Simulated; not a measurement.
# Al2N2, PBE: a self-consistent calculation at fixed positions

Program: an electronic-structure code (development build), plane waves with its own PAW datasets. The cell is disordered. It was generated, and needn't be a real material.

## Input

Lengths are in Å, energies in eV and positions fractional. Keys for the starting density, mixing and convergence are left out.

```yaml
crystal:
  lattice:
    - [4.057458, 0.142324, -0.452246]
    - [-0.670227, 3.694632, 0.08834]
    - [0.692023, -0.098962, 3.019529]
  atoms:
    - { symbol: Al, position: [0.23147, 0.965512, 0.687753] }
    - { symbol: Al, position: [0.755879, 0.027341, 0.22058] }
    - { symbol: "N", position: [0.088924, 0.547038, 0.184195] }
    - { symbol: "N", position: [0.49483, 0.496447, 0.454911] }
kpoints:
  mp_grid: { grid: [5, 5, 6], shift: [0.0, 0.5, 0.5] }
magnetization:
  spin_polarized: false
scf:
  occupations: { method: fermi_dirac }
  lower_state_search: "off"
hamiltonian:
  pseudopotentials: { kind: paw }
  xc: pbe
basis:
  ecutwfc: 420
```

## Result

- Free energy: -1839.1032 eV per cell, -459.7758 eV per atom (its zero depends on the PAW datasets)
- Energy extrapolated to zero smearing: -1839.0826 eV per cell
- Valence electrons: 16
- k-points at the start of the run: 75
- Spin: not polarised

Electrons near each atom are the smooth valence density's integral over a sphere (radii in Å: Al 1.40, N 1.02). The spheres may overlap, only waves up to 11 Å⁻¹ are summed, and the values aren't ionic charges.

| Atom | Electrons |
|---|---|
| Al 1 | 2.38 |
| Al 2 | 2.34 |
| N 3 | 4.58 |
| N 4 | 4.57 |

Long-wave Fourier components of the smooth valence density, as its integral over the cell times exp(-iG·r), in electrons:

| h k l | d, Å | Re | Im |
|---|---|---|---|
| 1 0 0 | 4.018 | -0.39 | -2.18 |
| 0 1 0 | 3.714 | -5.69 | 1.09 |
| 0 0 1 | 3.078 | -1.99 | -3.99 |
| 1 -1 0 | 2.942 | 0.05 | 0.89 |
| 1 0 1 | 2.580 | 2.66 | -1.86 |
| 1 1 0 | 2.554 | 1.13 | 2.33 |
| 0 1 -1 | 2.409 | 0.82 | -2.71 |
| 0 1 1 | 2.333 | 2.04 | 3.23 |
| 1 0 -1 | 2.326 | 4.48 | 0.76 |
| 1 -1 1 | 2.247 | -2.80 | 1.76 |
| 1 -1 -1 | 2.024 | -2.84 | -1.08 |
| 1 1 1 | 2.011 | -1.22 | 1.12 |
| 2 0 0 | 2.009 | 3.35 | -1.72 |
| 1 1 -1 | 1.923 | -3.03 | -0.22 |

This state isn't known to be the ground state.
